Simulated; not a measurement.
# Sb2Ag2Mg2, r2SCAN: a self-consistent calculation at fixed positions

Program: an electronic-structure code (development build), plane waves with its own PAW datasets. The cell is disordered. It was generated, and needn't be a real material.

## Input

Lengths are in Å, energies in eV and positions fractional. Keys for the starting density, mixing and convergence are left out.

```yaml
crystal:
  lattice:
    - [5.601477, -0.71711, 1.080497]
    - [-0.485532, 4.826089, 0.147099]
    - [-0.124526, -0.612551, 5.034914]
  atoms:
    - { symbol: Sb, position: [0.761574, 0.880172, 0.408056] }
    - { symbol: Sb, position: [0.926266, 0.080232, 0.881456] }
    - { symbol: Ag, position: [0.439854, 0.119882, 0.802894] }
    - { symbol: Ag, position: [0.103574, 0.567673, 0.184142] }
    - { symbol: Mg, position: [0.271447, 0.564708, 0.646844] }
    - { symbol: Mg, position: [0.596649, 0.323463, 0.273858] }
kpoints:
  mp_grid: { grid: [3, 4, 4], shift: [0.5, 0.5, 0.0] }
magnetization:
  spin_polarized: false
scf:
  occupations: { method: fermi_dirac, width: 0.0289 }
  lower_state_search: "off"
hamiltonian:
  pseudopotentials: { kind: paw }
  xc: r2scan
basis:
  ecutwfc: 500
```

## Result

- Free energy: -32057.3783 eV per cell, -5342.8964 eV per atom (its zero depends on the PAW datasets)
- Energy extrapolated to zero smearing: -32057.3757 eV per cell
- Valence electrons: 88
- k-points at the start of the run: 24
- Spin: not polarised

Electrons near each atom are the smooth valence density's integral over a sphere (radii in Å: Sb 1.40, Ag 1.40, Mg 1.40). The spheres may overlap, only waves up to 11 Å⁻¹ are summed, and the values aren't ionic charges.

| Atom | Electrons |
|---|---|
| Sb 1 | 13.30 |
| Sb 2 | 13.22 |
| Ag 3 | 18.16 |
| Ag 4 | 18.12 |
| Mg 5 | 9.00 |
| Mg 6 | 9.07 |

Long-wave Fourier components of the smooth valence density, as the integral over the cell of the density times exp(-iG·r), in electrons:

| h k l | d, Å | Re | Im |
|---|---|---|---|
| 1 0 0 | 5.539 | 1.52 | -1.84 |
| 0 0 1 | 4.986 | 4.15 | 0.42 |
| 0 1 0 | 4.732 | 4.61 | -6.17 |
| 1 0 1 | 4.049 | 18.7 | -19.2 |
| 1 -1 0 | 4.027 | -10.0 | 5.94 |
| 0 1 -1 | 3.524 | -9.10 | -32.0 |
| 1 0 -1 | 3.437 | -2.01 | 5.14 |
| 1 -1 1 | 3.415 | -8.12 | 0.39 |
| 0 1 1 | 3.348 | 15.0 | 9.89 |
| 1 1 0 | 3.282 | -5.11 | 33.6 |
| 1 -1 -1 | 2.911 | -6.40 | -10.7 |
| 1 1 1 | 2.822 | 9.57 | -3.94 |
| 2 0 0 | 2.769 | 4.36 | -0.09 |
| 1 1 -1 | 2.667 | -6.09 | -3.91 |

This state isn't known to be the ground state.
